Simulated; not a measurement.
# CuO2H2, HSE06: a self-consistent calculation at fixed positions

Program: an electronic-structure code (development build), plane waves with its own PAW datasets. The cell is a known structure type with other elements put in, at an estimated volume. It was generated, and needn't be a real material.

## Input

Lengths are in Å, energies in eV and positions fractional. Keys for the starting density, mixing and convergence are left out.

```yaml
crystal:
  lattice:
    - [1.55342, 2.690613, 0.0]
    - [-3.106851, 0.0, 0.0]
    - [0.0, 0.0, 4.705171]
  atoms:
    - { symbol: Cu, position: [0.0, 0.0, 0.0] }
    - { symbol: O, position: [0.66667, 0.33334, 0.2203] }
    - { symbol: O, position: [0.33333, 0.66666, 0.7797] }
    - { symbol: H, position: [0.66667, 0.33334, 0.413] }
    - { symbol: H, position: [0.33333, 0.66666, 0.587] }
kpoints:
  mp_grid: { grid: [4, 4, 2], shift: [0, 0, 0] }
magnetization:
  spin_polarized: false
scf:
  occupations: { method: fermi_dirac, width: 0.0289 }
hamiltonian:
  pseudopotentials: { kind: paw }
  xc: hse06
basis:
  ecutwfc: 420
```

## Result

The hybrid ran on the mesh above. Its free energy and density were then corrected to a 7×7×4 mesh, by adding the change that a PBE run showed between the two meshes.

- Free energy: -7787.9575 eV per cell, -1557.5915 eV per atom (its zero depends on the PAW datasets)
- Valence electrons: 33
- k-points at the start of the run: 8
- Spin: not polarised

Electrons near each atom are the smooth valence density's integral over a sphere (radii in Å: Cu 1.40, O 0.95, H 0.66). The spheres may overlap, only waves up to 11 Å⁻¹ are summed, and the values aren't ionic charges.

| Atom | Electrons |
|---|---|
| Cu 1 | 18.83 |
| O 2 | 5.93 |
| O 3 | 5.93 |
| H 4 | 1.24 |
| H 5 | 1.24 |

Long-wave Fourier components of the smooth valence density, as its integral over the cell times exp(-iG·r), in electrons:

| h k l | d, Å | Re | Im |
|---|---|---|---|
| 0 0 1 | 4.705 | 17.6 | 0.00 |
| 1 -1 0 | 2.691 | 9.18 | 0.00 |
| 0 1 0 | 2.691 | 9.18 | 0.00 |
| 1 0 0 | 2.691 | 9.18 | 0.00 |
| 0 0 2 | 2.353 | 6.11 | 0.00 |
| 1 -1 1 | 2.336 | 5.80 | 0.00 |
| 1 -1 -1 | 2.336 | 19.1 | 0.00 |
| 0 1 1 | 2.336 | 5.80 | 0.00 |
| 0 1 -1 | 2.336 | 19.1 | 0.00 |
| 1 0 1 | 2.336 | 19.1 | 0.00 |
| 1 0 -1 | 2.336 | 5.80 | 0.00 |
| 1 -1 2 | 1.771 | 11.5 | 0.00 |
| 1 -1 -2 | 1.771 | 13.7 | 0.00 |
| 0 1 2 | 1.771 | 11.5 | 0.00 |

This state isn't known to be the ground state.
